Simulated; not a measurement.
# Pt4Hg2Se6, a composed functional: a self-consistent calculation at fixed positions

Program: an electronic-structure code (development build), plane waves with its own PAW datasets. The cell is a slab in vacuum. It was generated, and needn't be a real material.

## Input

Lengths are in Å, energies in eV and positions fractional. Keys for the starting density, mixing and convergence are left out.

```yaml
crystal:
  lattice:
    - [5.284994, 0.0, 0.0]
    - [0.151208, 10.318461, 0.0]
    - [0.0, 0.0, 17.5505]
  atoms:
    - { symbol: Pt, position: [0.007635, 0.22399, 0.110518] }
    - { symbol: Pt, position: [0.01472, 0.959885, 0.269791] }
    - { symbol: Pt, position: [0.049555, 0.480095, 0.268927] }
    - { symbol: Pt, position: [0.987844, 0.716213, 0.120479] }
    - { symbol: Hg, position: [0.377583, 0.720517, 0.219341] }
    - { symbol: Hg, position: [0.664232, 0.722764, 0.030875] }
    - { symbol: Se, position: [0.226671, 0.23227, 0.228803] }
    - { symbol: Se, position: [0.262533, 0.940268, 0.071694] }
    - { symbol: Se, position: [0.25421, 0.483531, 0.077433] }
    - { symbol: Se, position: [0.755163, 0.209214, 0.01762] }
    - { symbol: Se, position: [0.761714, 0.947595, 0.176076] }
    - { symbol: Se, position: [0.759831, 0.483636, 0.179425] }
kpoints:
  mp_grid: { grid: [4, 2, 1], shift: [0.5, 0.5, 0.0] }
magnetization:
  spin_polarized: false
scf:
  occupations: { method: methfessel_paxton, width: 0.0298 }
  lower_state_search: "off"
hamiltonian:
  pseudopotentials: { kind: paw }
  xc: { exchange: r2scan, correlation: pbe }
basis:
  ecutwfc: 500
```

## Result

- Free energy: -110644.9403 eV per cell, -9220.4117 eV per atom (its zero depends on the PAW datasets)
- Energy extrapolated to zero smearing: -110644.9412 eV per cell
- Valence electrons: 208
- k-points at the start of the run: 4
- Spin: not polarised

Electrons near each atom are the smooth valence density's integral over a sphere (radii in Å: Pt 1.40, Hg 1.40, Se 1.40). The spheres may overlap, only waves up to 11 Å⁻¹ are summed, and the values aren't ionic charges.

| Atom | Electrons |
|---|---|
| Pt 1 | 17.06 |
| Pt 2 | 16.97 |
| Pt 3 | 16.89 |
| Pt 4 | 16.88 |
| Hg 5 | 18.46 |
| Hg 6 | 18.65 |
| Se 7 | 14.87 |
| Se 8 | 14.67 |
| Se 9 | 14.67 |
| Se 10 | 15.21 |
| Se 11 | 15.18 |
| Se 12 | 15.04 |

Long-wave Fourier components of the smooth valence density, as the integral over the cell of the density times exp(-iG·r), in electrons:

| h k l | d, Å | Re | Im |
|---|---|---|---|
| 0 0 1 | 17.550 | 105 | -142 |
| 0 1 0 | 10.319 | -4.10 | 16.7 |
| 0 1 1 | 8.895 | 11.6 | 13.9 |
| 0 1 -1 | 8.895 | -13.5 | 4.44 |
| 0 0 2 | 8.775 | -29.2 | -95.2 |
| 0 1 2 | 6.685 | 15.8 | 0.50 |
| 0 1 -2 | 6.685 | -7.52 | -6.70 |
| 0 0 3 | 5.850 | -16.7 | -4.97 |
| 1 0 0 | 5.284 | 41.7 | -2.73 |
| 0 2 0 | 5.159 | -9.11 | 2.01 |
| 0 1 3 | 5.089 | 7.96 | -6.78 |
| 0 1 -3 | 5.089 | 1.40 | -5.40 |
| 1 0 1 | 5.060 | -5.48 | -26.2 |
| 1 0 -1 | 5.060 | 22.1 | 50.0 |

This state isn't known to be the ground state.
